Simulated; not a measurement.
# Co4Ti4P4, PBE: a self-consistent calculation at fixed positions

Program: an electronic-structure code (development build), plane waves with its own PAW datasets. The cell is a known structure type with other elements put in, at an estimated volume. It was generated, and needn't be a real material.

## Input

Lengths are in Å, energies in eV and positions fractional. Keys for the starting density, mixing and convergence are left out.

```yaml
crystal:
  lattice:
    - [6.080842, 0.0, 0.0]
    - [0.0, 3.663482, 0.0]
    - [0.0, 0.0, 7.092716]
  atoms:
    - { symbol: Co, position: [0.855, 0.25, 0.064] }
    - { symbol: Co, position: [0.645, 0.75, 0.564] }
    - { symbol: Co, position: [0.355, 0.25, 0.436] }
    - { symbol: Co, position: [0.145, 0.75, 0.936] }
    - { symbol: Ti, position: [0.972, 0.25, 0.684] }
    - { symbol: Ti, position: [0.528, 0.75, 0.184] }
    - { symbol: Ti, position: [0.472, 0.25, 0.816] }
    - { symbol: Ti, position: [0.028, 0.75, 0.316] }
    - { symbol: P, position: [0.243, 0.25, 0.122] }
    - { symbol: P, position: [0.257, 0.75, 0.622] }
    - { symbol: P, position: [0.743, 0.25, 0.378] }
    - { symbol: P, position: [0.757, 0.75, 0.878] }
kpoints:
  mp_grid: { grid: [3, 5, 3], shift: [0.0, 0.5, 0.5] }
magnetization:
  spin_polarized: false
scf:
  occupations: { method: gaussian, width: 0.0724 }
  lower_state_search: "off"
hamiltonian:
  pseudopotentials: { kind: paw }
  xc: pbe
basis:
  ecutwfc: 420
```

## Result

- Free energy: -33539.2126 eV per cell, -2794.9344 eV per atom (its zero depends on the PAW datasets)
- Energy extrapolated to zero smearing: -33539.2123 eV per cell
- Valence electrons: 136
- k-points at the start of the run: 12
- Spin: not polarised

Electrons near each atom are the smooth valence density's integral over a sphere (radii in Å: Co 1.39, Ti 1.40, P 1.39). The spheres may overlap, only waves up to 11 Å⁻¹ are summed, and the values aren't ionic charges.

| Atom | Electrons |
|---|---|
| Co 1 | 17.12 |
| Co 2 | 17.12 |
| Co 3 | 17.12 |
| Co 4 | 17.12 |
| Ti 5 | 10.97 |
| Ti 6 | 10.97 |
| Ti 7 | 10.97 |
| Ti 8 | 10.97 |
| P 9 | 5.05 |
| P 10 | 5.05 |
| P 11 | 5.05 |
| P 12 | 5.05 |

Long-wave Fourier components of the smooth valence density, as its integral over the cell times exp(-iG·r), in electrons:

| h k l | d, Å | Re | Im |
|---|---|---|---|
| 1 0 1 | 4.617 | 18.8 | 0.00 |
| 1 0 -1 | 4.617 | 18.8 | 0.00 |
| 0 0 2 | 3.546 | 16.0 | 0.00 |
| 0 1 1 | 3.255 | 2.00 | 0.00 |
| 0 1 -1 | 3.255 | -2.00 | 0.00 |
| 1 0 2 | 3.063 | 25.5 | 0.00 |
| 1 0 -2 | 3.063 | -25.5 | 0.00 |
| 2 0 0 | 3.040 | 7.72 | 0.00 |
| 1 1 1 | 2.870 | 29.3 | 0.00 |
| 1 1 -1 | 2.870 | 29.3 | 0.00 |
| 1 -1 1 | 2.870 | -29.3 | 0.00 |
| 1 -1 -1 | 2.870 | -29.3 | 0.00 |
| 2 0 1 | 2.795 | 9.47 | 0.00 |
| 2 0 -1 | 2.795 | -9.47 | 0.00 |

This state isn't known to be the ground state.
